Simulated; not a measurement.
# Ca2O10RbZn3, a composed functional: a self-consistent calculation at fixed positions

Program: an electronic-structure code (development build), plane waves with its own PAW datasets. The cell is a known structure type with other elements put in, at an estimated volume. It was generated, and needn't be a real material.

## Input

Lengths are in Å, energies in eV and positions fractional. Keys for the starting density, mixing and convergence are left out.

```yaml
crystal:
  lattice:
    - [3.856776, 0.0, 0.0]
    - [0.0, 3.856776, 0.0]
    - [0.0, 0.0, 15.041958]
  atoms:
    - { symbol: Ca, position: [0.5, 0.5, 0.146] }
    - { symbol: Ca, position: [0.5, 0.5, 0.854] }
    - { symbol: O, position: [0.0, 0.0, 0.404] }
    - { symbol: O, position: [0.0, 0.0, 0.596] }
    - { symbol: O, position: [0.0, 0.5, 0.264] }
    - { symbol: O, position: [0.5, 0.0, 0.264] }
    - { symbol: O, position: [0.0, 0.5, 0.736] }
    - { symbol: O, position: [0.5, 0.0, 0.736] }
    - { symbol: O, position: [0.0, 0.5, 0.0] }
    - { symbol: O, position: [0.5, 0.0, 0.0] }
    - { symbol: O, position: [0.0, 0.0, 0.122] }
    - { symbol: O, position: [0.0, 0.0, 0.878] }
    - { symbol: Rb, position: [0.5, 0.5, 0.5] }
    - { symbol: Zn, position: [0.0, 0.0, 0.0] }
    - { symbol: Zn, position: [0.0, 0.0, 0.2835] }
    - { symbol: Zn, position: [0.0, 0.0, 0.7165] }
kpoints:
  mp_grid: { grid: [5, 5, 2], shift: [0.0, 0.0, 0.0] }
magnetization:
  spin_polarized: false
scf:
  occupations: { method: fermi_dirac, width: 0.0108 }
  lower_state_search: "off"
hamiltonian:
  pseudopotentials: { kind: paw }
  xc:
    exchange: { pbe: { weight: 1.0, kappa: 1.145, mu: 0.2224 } }
    correlation: lyp
basis:
  ecutwfc: 420
```

## Result

- Free energy: -22570.4328 eV per cell, -1410.6520 eV per atom (its zero depends on the PAW datasets)
- Energy extrapolated to zero smearing: -22570.4257 eV per cell
- Valence electrons: 125
- k-points at the start of the run: 12
- Spin: not polarised

Electrons near each atom are the smooth valence density's integral over a sphere (radii in Å: Ca 1.40, O 0.95, Rb 1.40, Zn 1.40). The spheres may overlap, only waves up to 11 Å⁻¹ are summed, and the values aren't ionic charges.

| Atom | Electrons |
|---|---|
| Ca 1 | 8.29 |
| Ca 2 | 8.29 |
| O 3 | 5.42 |
| O 4 | 5.42 |
| O 5 | 5.52 |
| O 6 | 5.52 |
| O 7 | 5.52 |
| O 8 | 5.52 |
| O 9 | 5.55 |
| O 10 | 5.55 |
| O 11 | 5.54 |
| O 12 | 5.54 |
| Rb 13 | 7.45 |
| Zn 14 | 12.87 |
| Zn 15 | 12.28 |
| Zn 16 | 12.28 |

Long-wave Fourier components of the smooth valence density, as its integral over the cell times exp(-iG·r), in electrons:

| h k l | d, Å | Re | Im |
|---|---|---|---|
| 0 0 1 | 15.042 | 18.5 | 0.00 |
| 0 0 2 | 7.521 | -12.6 | 0.00 |
| 0 0 3 | 5.014 | 13.4 | 0.00 |
| 0 1 0 | 3.857 | 29.2 | 0.00 |
| 1 0 0 | 3.857 | 29.2 | 0.00 |
| 0 0 4 | 3.760 | 26.7 | 0.00 |
| 0 1 1 | 3.736 | 1.66 | 0.00 |
| 0 1 -1 | 3.736 | 1.66 | 0.00 |
| 1 0 1 | 3.736 | 1.66 | 0.00 |
| 1 0 -1 | 3.736 | 1.66 | 0.00 |
| 0 1 2 | 3.432 | -5.10 | 0.00 |
| 0 1 -2 | 3.432 | -5.10 | 0.00 |
| 1 0 2 | 3.432 | -5.10 | 0.00 |
| 1 0 -2 | 3.432 | -5.10 | 0.00 |

This state isn't known to be the ground state.
